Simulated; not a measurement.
# LuB2Co3, a composed functional: a self-consistent calculation at fixed positions

Program: an electronic-structure code (development build), plane waves with its own PAW datasets. The cell matches entry 1510620 of the Crystallography Open Database, at 1.046 times its volume per atom.

## Input

Lengths are in Å, energies in eV and positions fractional. Keys for the starting density, mixing and convergence are left out.

```yaml
crystal:
  lattice:
    - [5.033934, 0.0, 0.0]
    - [-2.516967, 4.359515, 0.0]
    - [0.0, 0.0, 3.080861]
  atoms:
    - { symbol: Lu, position: [0.0, 0.0, 0.0] }
    - { symbol: B, position: [0.3333, 0.6667, 0.0] }
    - { symbol: B, position: [0.6666, 0.3333, 0.0] }
    - { symbol: Co, position: [0.5, 0.0, 0.5] }
    - { symbol: Co, position: [0.5, 0.5, 0.5] }
    - { symbol: Co, position: [0.0, 0.5, 0.5] }
kpoints:
  mp_grid: { grid: [4, 4, 6], shift: [0.0, 0.0, 0.5] }
magnetization:
  spin_polarized: false
scf:
  occupations: { method: methfessel_paxton, width: 0.0419 }
  lower_state_search: "off"
hamiltonian:
  pseudopotentials: { kind: paw }
  xc:
    exchange: { pbe: { weight: 1.0, kappa: 0.772, mu: 0.1219 } }
    correlation: { pbe: { weight: 1.0, beta: 0.0444 } }
basis:
  ecutwfc: 420
```

## Result

- Free energy: -30196.5271 eV per cell, -5032.7545 eV per atom (its zero depends on the PAW datasets)
- Energy extrapolated to zero smearing: -30196.5269 eV per cell
- Valence electrons: 82
- k-points at the start of the run: 21
- Spin: not polarised

Electrons near each atom are the smooth valence density's integral over a sphere (radii in Å: Lu 1.40, B 1.15, Co 1.39). The spheres may overlap, only waves up to 11 Å⁻¹ are summed, and the values aren't ionic charges.

| Atom | Electrons |
|---|---|
| Lu 1 | 22.92 |
| B 2 | 2.89 |
| B 3 | 2.89 |
| Co 4 | 17.24 |
| Co 5 | 17.24 |
| Co 6 | 17.24 |

Long-wave Fourier components of the smooth valence density, as its integral over the cell times exp(-iG·r), in electrons:

| h k l | d, Å | Re | Im |
|---|---|---|---|
| 0 1 0 | 4.359 | 3.80 | 0.00 |
| 1 0 0 | 4.359 | 3.80 | 0.00 |
| 1 -1 0 | 4.359 | 3.80 | 0.00 |
| 0 0 1 | 3.081 | -18.1 | 0.00 |
| 1 1 0 | 2.517 | 5.75 | 0.00 |
| 1 -2 0 | 2.517 | 5.75 | 0.00 |
| 2 -1 0 | 2.517 | 5.75 | 0.00 |
| 0 1 1 | 2.516 | 25.7 | 0.00 |
| 0 1 -1 | 2.516 | 25.7 | 0.00 |
| 1 0 1 | 2.516 | 25.7 | 0.00 |
| 1 0 -1 | 2.516 | 25.7 | 0.00 |
| 1 -1 1 | 2.516 | 25.7 | 0.00 |
| 1 -1 -1 | 2.516 | 25.7 | 0.00 |
| 0 2 0 | 2.180 | 43.6 | 0.00 |

This state isn't known to be the ground state.
